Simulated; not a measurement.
# TmIr3B2, r2SCAN: a self-consistent calculation at fixed positions

Program: an electronic-structure code (development build), plane waves with its own PAW datasets. The cell is a known structure type with other elements put in, then strained and with its atoms displaced. It was generated, and needn't be a real material.

## Input

Lengths are in Å, energies in eV and positions fractional. Keys for the starting density, mixing and convergence are left out.

```yaml
crystal:
  lattice:
    - [5.354879, 0.034034, 0.079114]
    - [-2.647965, 4.364206, -0.112542]
    - [0.047661, -0.05077, 3.143576]
  atoms:
    - { symbol: Tm, position: [0.071131, 0.034826, 0.974052], spin: 2.0 }
    - { symbol: Ir, position: [0.503483, 0.020506, 0.451348], spin: 1.0 }
    - { symbol: Ir, position: [0.48519, 0.476327, 0.477978], spin: 1.0 }
    - { symbol: Ir, position: [0.98059, 0.476677, 0.497257], spin: 1.0 }
    - { symbol: B, position: [0.356715, 0.647598, 0.006405] }
    - { symbol: B, position: [0.648583, 0.326207, 0.004638] }
kpoints:
  mp_grid: { grid: [4, 4, 6], shift: [0.0, 0.5, 0.5] }
magnetization:
  spin_polarized: true
scf:
  occupations: { method: gaussian, width: 0.1008 }
hamiltonian:
  pseudopotentials: { kind: paw }
  xc: r2scan
basis:
  ecutwfc: 500
```

## Result

- Free energy: -49083.9430 eV per cell, -8180.6572 eV per atom (its zero depends on the PAW datasets)
- Energy extrapolated to zero smearing: -49083.9377 eV per cell
- Valence electrons: 80
- k-points at the start of the run: 48
- Spin: collinear
- Total spin moment of the cell: about 1.8 μB

Electrons near each atom are the smooth valence density's integral over a sphere (radii in Å: Tm 1.40, Ir 1.40, B 1.15). The spheres may overlap, only waves up to 11 Å⁻¹ are summed, and the values aren't ionic charges. The spin moments are the program's own, from other spheres that don't overlap.

| Atom | Electrons | Spin moment, μB |
|---|---|---|
| Tm 1 | 21.12 | 1.76 |
| Ir 2 | 16.89 | 0.00 |
| Ir 3 | 16.96 | 0.01 |
| Ir 4 | 16.51 | 0.01 |
| B 5 | 3.29 | 0.00 |
| B 6 | 3.69 | 0.00 |

Long-wave Fourier components of the smooth valence density, as its integral over the cell times exp(-iG·r), in electrons:

| h k l | d, Å | Re | Im |
|---|---|---|---|
| 1 0 0 | 4.596 | 1.15 | -7.55 |
| 1 -1 0 | 4.539 | 3.74 | -6.01 |
| 0 1 0 | 4.379 | 3.20 | -9.84 |
| 0 0 1 | 3.141 | -11.8 | -2.31 |
| 2 -1 0 | 2.676 | 4.48 | -9.86 |
| 1 -1 1 | 2.636 | 21.6 | 1.89 |
| 1 0 1 | 2.604 | 20.4 | -0.68 |
| 0 1 -1 | 2.593 | 21.3 | -0.66 |
| 1 0 -1 | 2.583 | 18.4 | -12.2 |
| 1 1 0 | 2.578 | 4.78 | -7.60 |
| 1 -2 0 | 2.548 | 7.81 | -2.18 |
| 1 -1 -1 | 2.533 | 20.4 | -5.71 |
| 0 1 1 | 2.513 | 20.7 | 1.38 |
| 2 0 0 | 2.298 | 28.9 | -7.35 |

This state isn't known to be the ground state. An open f shell has many self-consistent states, and a run often ends in a higher one.
